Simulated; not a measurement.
# Ce4C2Zn10, PBE: a self-consistent calculation at fixed positions

Program: an electronic-structure code (development build), plane waves with its own PAW datasets. The cell is a known structure type with other elements put in, then strained and with its atoms displaced. It was generated, and needn't be a real material.

## Input

Lengths are in Å, energies in eV and positions fractional. Keys for the starting density, mixing and convergence are left out.

```yaml
crystal:
  lattice:
    - [4.360428, 0.016854, -0.011013]
    - [2.149089, -8.07787, -0.013023]
    - [0.022257, -0.008227, -8.755565]
  atoms:
    - { symbol: Ce, position: [0.809982, 0.404999, 0.734909] }
    - { symbol: Ce, position: [0.175025, 0.591107, 0.249369] }
    - { symbol: Ce, position: [0.024561, 0.987993, 0.993853] }
    - { symbol: Ce, position: [0.987603, 0.009791, 0.515761] }
    - { symbol: C, position: [0.440025, 0.120026, 0.754849] }
    - { symbol: C, position: [0.566841, 0.885122, 0.255862] }
    - { symbol: Zn, position: [0.221571, 0.628351, 0.886273] }
    - { symbol: Zn, position: [0.819134, 0.375196, 0.374209] }
    - { symbol: Zn, position: [0.778967, 0.369989, 0.113189] }
    - { symbol: Zn, position: [0.171976, 0.6284, 0.608703] }
    - { symbol: Zn, position: [0.317962, 0.321838, 0.984323] }
    - { symbol: Zn, position: [0.655857, 0.705501, 0.479498] }
    - { symbol: Zn, position: [0.654381, 0.699371, 0.014244] }
    - { symbol: Zn, position: [0.344721, 0.303652, 0.520472] }
    - { symbol: Zn, position: [0.602655, 0.794944, 0.732564] }
    - { symbol: Zn, position: [0.42824, 0.213144, 0.258453] }
kpoints:
  mp_grid: { grid: [4, 3, 2], shift: [0.0, 0.0, 0.0] }
magnetization:
  spin_polarized: false
scf:
  occupations: { method: fermi_dirac }
  lower_state_search: "off"
hamiltonian:
  pseudopotentials: { kind: paw }
  xc: pbe
basis:
  ecutwfc: 420
```

## Result

- Free energy: -59992.5404 eV per cell, -3749.5338 eV per atom (its zero depends on the PAW datasets)
- Energy extrapolated to zero smearing: -59992.0705 eV per cell
- Valence electrons: 176
- k-points at the start of the run: 14
- Spin: not polarised

Electrons near each atom are the smooth valence density's integral over a sphere (radii in Å: Ce 1.40, C 1.06, Zn 1.40). The spheres may overlap, only waves up to 11 Å⁻¹ are summed, and the values aren't ionic charges.

| Atom | Electrons |
|---|---|
| Ce 1 | 9.35 |
| Ce 2 | 9.36 |
| Ce 3 | 9.20 |
| Ce 4 | 9.21 |
| C 5 | 3.20 |
| C 6 | 3.18 |
| Zn 7 | 11.52 |
| Zn 8 | 11.56 |
| Zn 9 | 11.57 |
| Zn 10 | 11.51 |
| Zn 11 | 11.40 |
| Zn 12 | 11.46 |
| Zn 13 | 11.38 |
| Zn 14 | 11.45 |
| Zn 15 | 11.32 |
| Zn 16 | 11.33 |

Long-wave Fourier components of the smooth valence density, as its integral over the cell times exp(-iG·r), in electrons:

| h k l | d, Å | Re | Im |
|---|---|---|---|
| 0 0 1 | 8.755 | -2.33 | 0.56 |
| 0 1 0 | 8.086 | -32.2 | 0.57 |
| 0 1 1 | 5.946 | -23.4 | 2.88 |
| 0 1 -1 | 5.935 | 20.6 | -1.64 |
| 0 0 2 | 4.378 | 17.7 | -2.62 |
| 1 0 0 | 4.218 | -10.9 | 0.90 |
| 1 1 0 | 4.202 | -9.98 | 1.93 |
| 0 2 0 | 4.043 | -28.6 | 3.96 |
| 0 1 2 | 3.853 | -0.90 | 2.36 |
| 0 1 -2 | 3.847 | -2.19 | 2.87 |
| 1 0 1 | 3.807 | 6.76 | -1.63 |
| 1 1 1 | 3.796 | 3.03 | -1.37 |
| 1 0 -1 | 3.794 | -9.51 | -4.20 |
| 1 1 -1 | 3.780 | 6.71 | -0.62 |

This state isn't known to be the ground state.
